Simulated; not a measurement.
# Ni2Ti2O6, revPBE: a self-consistent calculation at fixed positions

Program: an electronic-structure code (development build), plane waves with its own PAW datasets. The cell is a slab in vacuum. It was generated, and needn't be a real material.

## Input

Lengths are in Å, energies in eV and positions fractional. Keys for the starting density, mixing and convergence are left out.

```yaml
crystal:
  lattice:
    - [5.087833, 0.0, 0.0]
    - [2.550403, -4.574889, 0.0]
    - [0.0, 0.0, 21.08171012]
  atoms:
    - { symbol: Ni, position: [0.312252, 0.307326, 0.44301424] }
    - { symbol: Ni, position: [0.662025, 0.593826, 0.4031931] }
    - { symbol: Ti, position: [0.951122, 0.935085, 0.51382886] }
    - { symbol: Ti, position: [0.681952, 0.600638, 0.54663938] }
    - { symbol: O, position: [0.688213, 0.221579, 0.58099225] }
    - { symbol: O, position: [0.347719, 0.887135, 0.58803955] }
    - { symbol: O, position: [0.042203, 0.618479, 0.5968069] }
    - { symbol: O, position: [0.972646, 0.280057, 0.4676256] }
    - { symbol: O, position: [0.305955, 0.628045, 0.47367023] }
    - { symbol: O, position: [0.642511, 0.924435, 0.46843835] }
kpoints:
  mp_grid: { grid: [4, 4, 1], shift: [0.5, 0.5, 0.0] }
magnetization:
  spin_polarized: false
scf:
  occupations: { method: gaussian, width: 0.025 }
  lower_state_search: "off"
hamiltonian:
  pseudopotentials: { kind: paw }
  xc: revpbe
efield:
  axis: 3
  dipole_correction: true
  amplitude: 0.104
basis:
  ecutwfc: 420
```

## Result

- Free energy: -20100.6812 eV per cell, -2010.0681 eV per atom (its zero depends on the PAW datasets)
- Energy extrapolated to zero smearing: -20100.6806 eV per cell
- Valence electrons: 96
- k-points at the start of the run: 8
- Spin: not polarised

Electrons near each atom are the smooth valence density's integral over a sphere (radii in Å: Ni 1.38, Ti 1.40, O 0.95). The spheres may overlap, only waves up to 11 Å⁻¹ are summed, and the values aren't ionic charges.

| Atom | Electrons |
|---|---|
| Ni 1 | 18.00 |
| Ni 2 | 17.06 |
| Ti 3 | 11.47 |
| Ti 4 | 11.14 |
| O 5 | 5.46 |
| O 6 | 5.46 |
| O 7 | 5.33 |
| O 8 | 5.62 |
| O 9 | 5.68 |
| O 10 | 5.68 |

Long-wave Fourier components of the smooth valence density, as the integral over the cell of the density times exp(-iG·r), in electrons:

| h k l | d, Å | Re | Im |
|---|---|---|---|
| 0 0 1 | 21.082 | -87.3 | -5.80 |
| 0 0 2 | 10.541 | 63.9 | 10.3 |
| 0 0 3 | 7.027 | -33.4 | -12.6 |
| 0 0 4 | 5.270 | 4.87 | 12.8 |
| 0 1 0 | 4.575 | -16.3 | 5.92 |
| 0 1 1 | 4.471 | 10.1 | 3.68 |
| 0 1 -1 | 4.471 | 16.6 | -12.7 |
| 1 1 0 | 4.449 | -4.79 | -6.72 |
| 1 0 0 | 4.444 | -9.05 | 9.07 |
| 1 1 1 | 4.353 | -0.50 | 9.91 |
| 1 1 -1 | 4.353 | 8.56 | -0.73 |
| 1 0 1 | 4.348 | 8.09 | -0.92 |
| 1 0 -1 | 4.348 | 6.51 | -13.9 |
| 0 0 5 | 4.216 | 14.8 | -11.3 |

This state isn't known to be the ground state. Spin polarisation was switched off, and a magnetic state may lie much lower.
